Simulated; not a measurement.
# WC, RPBE: a self-consistent calculation at fixed positions

Program: an electronic-structure code (development build), plane waves with its own PAW datasets. The cell matches entry 2102268 of the Crystallography Open Database, at 1.038 times its volume per atom.

## Input

Lengths are in Å, energies in eV and positions fractional. Keys for the starting density, mixing and convergence are left out.

```yaml
crystal:
  lattice:
    - [2.93508935, 0.0, 0.0]
    - [-1.46754468, 2.54186452, 0.0]
    - [0.0, 0.0, 2.86635118]
  atoms:
    - { symbol: W, position: [0.0, 0.0, 0.0] }
    - { symbol: C, position: [0.66667, 0.33333, 0.5] }
kpoints:
  mp_grid: { grid: [7, 7, 6], shift: [0.0, 0.0, 0.5] }
magnetization:
  spin_polarized: false
scf:
  occupations: { method: methfessel_paxton, width: 0.014 }
  lower_state_search: "off"
hamiltonian:
  pseudopotentials: { kind: paw }
  xc: rpbe
basis:
  ecutwfc: 420
```

## Result

- Free energy: -10650.0204 eV per cell, -5325.0102 eV per atom (its zero depends on the PAW datasets)
- Energy extrapolated to zero smearing: -10650.0204 eV per cell
- Valence electrons: 18
- k-points at the start of the run: 24
- Spin: not polarised

Electrons near each atom are the smooth valence density's integral over a sphere (radii in Å: W 1.40, C 1.06). The spheres may overlap, only waves up to 11 Å⁻¹ are summed, and the values aren't ionic charges.

| Atom | Electrons |
|---|---|
| W 1 | 12.85 |
| C 2 | 4.04 |

Long-wave Fourier components of the smooth valence density, as its integral over the cell times exp(-iG·r), in electrons:

| h k l | d, Å | Re | Im |
|---|---|---|---|
| 0 0 1 | 2.866 | 4.66 | 0.00 |
| 0 1 0 | 2.542 | 4.91 | -1.63 |
| 1 0 0 | 2.542 | 4.91 | 1.63 |
| 1 -1 0 | 2.542 | 4.91 | -1.63 |
| 0 1 1 | 1.902 | 4.00 | 0.94 |
| 0 1 -1 | 1.902 | 4.00 | 0.94 |
| 1 0 1 | 1.902 | 4.00 | -0.94 |
| 1 0 -1 | 1.902 | 4.00 | -0.94 |
| 1 -1 1 | 1.902 | 4.00 | 0.94 |
| 1 -1 -1 | 1.902 | 4.00 | 0.94 |
| 1 1 0 | 1.468 | 2.14 | 0.00 |
| 1 -2 0 | 1.468 | 2.14 | 0.00 |
| 2 -1 0 | 1.468 | 2.14 | 0.00 |
| 0 0 2 | 1.433 | 1.93 | 0.00 |

This state isn't known to be the ground state.
